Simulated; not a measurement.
# Mn2F6, r2SCAN: a self-consistent calculation at fixed positions

Program: an electronic-structure code (development build), plane waves with its own PAW datasets. The cell is a known structure type with other elements put in, at an estimated volume. It was generated, and needn't be a real material.

## Input

Lengths are in Å, energies in eV and positions fractional. Keys for the starting density, mixing and convergence are left out.

```yaml
crystal:
  lattice:
    - [3.90625971, 0.0, 0.0]
    - [0.0, 3.90625971, 0.0]
    - [0.0, 0.0, 7.81251943]
  atoms:
    - { symbol: Mn, position: [0.0, 0.0, 0.0], spin: 4.0 }
    - { symbol: Mn, position: [0.0, 0.0, 0.5], spin: 4.0 }
    - { symbol: F, position: [0.5, 0.0, 0.0] }
    - { symbol: F, position: [0.5, 0.0, 0.5] }
    - { symbol: F, position: [0.0, 0.5, 0.0] }
    - { symbol: F, position: [0.0, 0.5, 0.5] }
    - { symbol: F, position: [0.0, 0.0, 0.25] }
    - { symbol: F, position: [0.0, 0.0, 0.75] }
kpoints:
  mp_grid: { grid: [5, 5, 3], shift: [0.0, 0.0, 0.0] }
magnetization:
  spin_polarized: true
scf:
  occupations: { method: fermi_dirac, width: 0.0666 }
hamiltonian:
  pseudopotentials: { kind: paw }
  xc: r2scan
basis:
  ecutwfc: 500
```

## Result

- Free energy: -12671.7016 eV per cell, -1583.9627 eV per atom (its zero depends on the PAW datasets)
- Energy extrapolated to zero smearing: -12671.6923 eV per cell
- Valence electrons: 72
- k-points at the start of the run: 12
- Spin: collinear
- Total spin moment of the cell: about 8.0 μB

Electrons near each atom are the smooth valence density's integral over a sphere (radii in Å: Mn 1.40, F 0.96). The spheres may overlap, only waves up to 11 Å⁻¹ are summed, and the values aren't ionic charges. The spin moments are the program's own, from other spheres that don't overlap.

| Atom | Electrons | Spin moment, μB |
|---|---|---|
| Mn 1 | 14.74 | 3.46 |
| Mn 2 | 14.74 | 3.46 |
| F 3 | 6.75 | 0.03 |
| F 4 | 6.75 | 0.03 |
| F 5 | 6.75 | 0.03 |
| F 6 | 6.75 | 0.03 |
| F 7 | 6.75 | 0.02 |
| F 8 | 6.75 | 0.02 |

Long-wave Fourier components of the smooth valence density, as the integral over the cell of the density times exp(-iG·r), in electrons:

| h k l | d, Å | Re | Im |
|---|---|---|---|
| 0 0 2 | 3.906 | 35.0 | 0.00 |
| 0 1 0 | 3.906 | 35.0 | 0.00 |
| 1 0 0 | 3.906 | 35.0 | 0.00 |
| 0 1 2 | 2.762 | 8.76 | 0.00 |
| 0 1 -2 | 2.762 | 8.76 | 0.00 |
| 1 0 2 | 2.762 | 8.76 | 0.00 |
| 1 0 -2 | 2.762 | 8.76 | 0.00 |
| 1 1 0 | 2.762 | 8.76 | 0.00 |
| 1 -1 0 | 2.762 | 8.76 | 0.00 |
| 1 1 2 | 2.255 | -10.2 | 0.00 |
| 1 1 -2 | 2.255 | -10.2 | 0.00 |
| 1 -1 2 | 2.255 | -10.2 | 0.00 |
| 1 -1 -2 | 2.255 | -10.2 | 0.00 |
| 0 0 4 | 1.953 | 38.1 | 0.00 |

This state isn't known to be the ground state.
